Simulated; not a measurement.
# KIr2P2, r2SCAN: a self-consistent calculation at fixed positions

Program: an electronic-structure code (development build), plane waves with its own PAW datasets. The cell is a known structure type with other elements put in, at an estimated volume. It was generated, and needn't be a real material.

## Input

Lengths are in Å, energies in eV and positions fractional. Keys for the starting density, mixing and convergence are left out.

```yaml
crystal:
  lattice:
    - [0.0, 3.957424, 0.0]
    - [3.957424, 0.0, 0.0]
    - [1.978712, 1.978712, -6.615746]
  atoms:
    - { symbol: K, position: [0.0, 0.0, 0.0] }
    - { symbol: Ir, position: [0.75, 0.25, 0.5] }
    - { symbol: Ir, position: [0.25, 0.75, 0.5] }
    - { symbol: P, position: [0.36, 0.36, 0.28] }
    - { symbol: P, position: [0.64, 0.64, 0.72] }
kpoints:
  mp_grid: { grid: [5, 5, 3], shift: [0.0, 0.0, 0.0] }
magnetization:
  spin_polarized: false
scf:
  occupations: { method: gaussian, width: 0.0106 }
  lower_state_search: "off"
hamiltonian:
  pseudopotentials: { kind: paw }
  xc: r2scan
basis:
  ecutwfc: 500
```

## Result

- Free energy: -26961.2825 eV per cell, -5392.2565 eV per atom (its zero depends on the PAW datasets)
- Energy extrapolated to zero smearing: -26961.2822 eV per cell
- Valence electrons: 53
- k-points at the start of the run: 24
- Spin: not polarised

Electrons near each atom are the smooth valence density's integral over a sphere (radii in Å: K 1.40, Ir 1.40, P 1.39). The spheres may overlap, only waves up to 11 Å⁻¹ are summed, and the values aren't ionic charges.

| Atom | Electrons |
|---|---|
| K 1 | 7.84 |
| Ir 2 | 16.10 |
| Ir 3 | 16.10 |
| P 4 | 4.73 |
| P 5 | 4.73 |

Long-wave Fourier components of the smooth valence density, as its integral over the cell times exp(-iG·r), in electrons:

| h k l | d, Å | Re | Im |
|---|---|---|---|
| 0 0 1 | 6.616 | -24.1 | 0.00 |
| 0 1 0 | 3.792 | 2.66 | 0.00 |
| 0 1 1 | 3.792 | 2.66 | 0.00 |
| 1 0 0 | 3.792 | 2.66 | 0.00 |
| 1 0 1 | 3.792 | 2.66 | 0.00 |
| 0 0 2 | 3.308 | 23.1 | 0.00 |
| 0 1 2 | 2.946 | 7.76 | 0.00 |
| 0 1 -1 | 2.946 | 7.76 | 0.00 |
| 1 0 2 | 2.946 | 7.76 | 0.00 |
| 1 0 -1 | 2.946 | 7.76 | 0.00 |
| 1 1 1 | 2.798 | -10.8 | 0.00 |
| 1 -1 0 | 2.798 | -10.8 | 0.00 |
| 1 1 0 | 2.577 | 20.8 | 0.00 |
| 1 1 2 | 2.577 | 20.7 | 0.00 |

This state isn't known to be the ground state.
